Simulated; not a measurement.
# IrLiGe2, PBE: a self-consistent calculation at fixed positions

Program: an electronic-structure code (development build), plane waves with its own PAW datasets. The cell is a known structure type with other elements put in, then strained and with its atoms displaced. It was generated, and needn't be a real material.

## Input

Lengths are in Å, energies in eV and positions fractional. Keys for the starting density, mixing and convergence are left out.

```yaml
crystal:
  lattice:
    - [0.059634, 3.145122, 2.912504]
    - [2.982349, 0.136477, 2.835661]
    - [3.041688, 3.127619, 0.077138]
  atoms:
    - { symbol: Ir, position: [0.937306, 0.07074, 0.946711] }
    - { symbol: Li, position: [0.481251, 0.512327, 0.538776] }
    - { symbol: Ge, position: [0.136376, 0.307887, 0.335924] }
    - { symbol: Ge, position: [0.728478, 0.705977, 0.793808] }
kpoints:
  mp_grid: { grid: [5, 5, 5], shift: [0.5, 0.5, 0.0] }
magnetization:
  spin_polarized: false
scf:
  occupations: { method: fermi_dirac }
  lower_state_search: "off"
hamiltonian:
  pseudopotentials: { kind: paw }
  xc: pbe
basis:
  ecutwfc: 420
```

## Result

- Free energy: -20727.9784 eV per cell, -5181.9946 eV per atom (its zero depends on the PAW datasets)
- Energy extrapolated to zero smearing: -20727.9594 eV per cell
- Valence electrons: 48
- k-points at the start of the run: 63
- Spin: not polarised

Electrons near each atom are the smooth valence density's integral over a sphere (radii in Å: Ir 1.40, Li 1.40, Ge 1.40). The spheres may overlap, only waves up to 11 Å⁻¹ are summed, and the values aren't ionic charges.

| Atom | Electrons |
|---|---|
| Ir 1 | 16.78 |
| Li 2 | 3.46 |
| Ge 3 | 13.81 |
| Ge 4 | 13.69 |

Long-wave Fourier components of the smooth valence density, as its integral over the cell times exp(-iG·r), in electrons:

| h k l | d, Å | Re | Im |
|---|---|---|---|
| 1 1 1 | 3.517 | 12.4 | 3.58 |
| 1 0 0 | 3.430 | 13.8 | 6.54 |
| 0 0 1 | 3.396 | 6.10 | 5.32 |
| 0 1 0 | 3.312 | 1.49 | -4.35 |
| 1 0 1 | 3.063 | -9.84 | 6.24 |
| 0 1 1 | 2.981 | -3.91 | 5.88 |
| 1 1 0 | 2.833 | -6.13 | -7.43 |
| 1 1 2 | 2.179 | 20.2 | -3.08 |
| 2 1 1 | 2.136 | 20.5 | 9.78 |
| 1 -1 0 | 2.095 | 16.6 | 10.4 |
| 1 0 -1 | 2.055 | 16.4 | 10.9 |
| 1 2 1 | 2.052 | 20.4 | -2.33 |
| 0 1 -1 | 2.028 | 18.9 | 1.31 |
| 2 1 2 | 1.877 | 1.14 | 4.75 |

This state isn't known to be the ground state.
